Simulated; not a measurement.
# Sb2Cs4Se4, PBE: a self-consistent calculation at fixed positions

Program: an electronic-structure code (development build), plane waves with its own PAW datasets. The cell is a known structure type with other elements put in, at an estimated volume. It was generated, and needn't be a real material.

## Input

Lengths are in Å, energies in eV and positions fractional. Keys for the starting density, mixing and convergence are left out.

```yaml
crystal:
  lattice:
    - [8.272549, 0.0, 0.0]
    - [0.0, 10.440822, 0.0]
    - [0.0, 0.0, 4.76165]
  atoms:
    - { symbol: Sb, position: [0.5, 0.5, 0.0] }
    - { symbol: Sb, position: [0.0, 0.0, 0.0] }
    - { symbol: Cs, position: [0.39222, 0.83311, 0.5] }
    - { symbol: Cs, position: [0.60778, 0.16689, 0.5] }
    - { symbol: Cs, position: [0.89222, 0.66689, 0.5] }
    - { symbol: Cs, position: [0.10778, 0.33311, 0.5] }
    - { symbol: Se, position: [0.23025, 0.59445, 0.0] }
    - { symbol: Se, position: [0.76975, 0.40555, 0.0] }
    - { symbol: Se, position: [0.73025, 0.90555, 0.0] }
    - { symbol: Se, position: [0.26975, 0.09445, 0.0] }
kpoints:
  mp_grid: { grid: [2, 2, 4], shift: [0.5, 0.0, 0.0] }
magnetization:
  spin_polarized: false
scf:
  occupations: { method: fermi_dirac }
  lower_state_search: "off"
hamiltonian:
  pseudopotentials: { kind: paw }
  xc: pbe
total_charge: -1
basis:
  ecutwfc: 420
```

## Result

- Free energy: -57527.1862 eV per cell, -5752.7186 eV per atom (its zero depends on the PAW datasets)
- Energy extrapolated to zero smearing: -57527.0213 eV per cell
- Valence electrons: 131
- k-points at the start of the run: 6
- Spin: not polarised

Electrons near each atom are the smooth valence density's integral over a sphere (radii in Å: Sb 1.40, Cs 1.40, Se 1.40). The spheres may overlap, only waves up to 11 Å⁻¹ are summed, and the values aren't ionic charges.

| Atom | Electrons |
|---|---|
| Sb 1 | 13.18 |
| Sb 2 | 13.18 |
| Cs 3 | 6.72 |
| Cs 4 | 6.72 |
| Cs 5 | 6.72 |
| Cs 6 | 6.72 |
| Se 7 | 15.09 |
| Se 8 | 15.09 |
| Se 9 | 15.09 |
| Se 10 | 15.09 |

Long-wave Fourier components of the smooth valence density, as its integral over the cell times exp(-iG·r), in electrons:

| h k l | d, Å | Re | Im |
|---|---|---|---|
| 1 1 0 | 6.484 | 9.55 | 0.00 |
| 1 -1 0 | 6.484 | 9.55 | 0.00 |
| 0 2 0 | 5.220 | 33.5 | 0.00 |
| 0 0 1 | 4.762 | 56.0 | 0.00 |
| 1 2 0 | 4.415 | -37.8 | 0.00 |
| 1 -2 0 | 4.415 | 37.8 | 0.00 |
| 2 0 0 | 4.136 | -24.1 | 0.00 |
| 2 1 0 | 3.845 | -8.07 | 0.00 |
| 2 -1 0 | 3.845 | 8.07 | 0.00 |
| 1 1 1 | 3.838 | 22.7 | 0.00 |
| 1 1 -1 | 3.838 | 22.7 | 0.00 |
| 1 -1 1 | 3.838 | 22.7 | 0.00 |
| 1 -1 -1 | 3.838 | 22.7 | 0.00 |
| 0 2 1 | 3.518 | 45.6 | 0.00 |

This state isn't known to be the ground state.
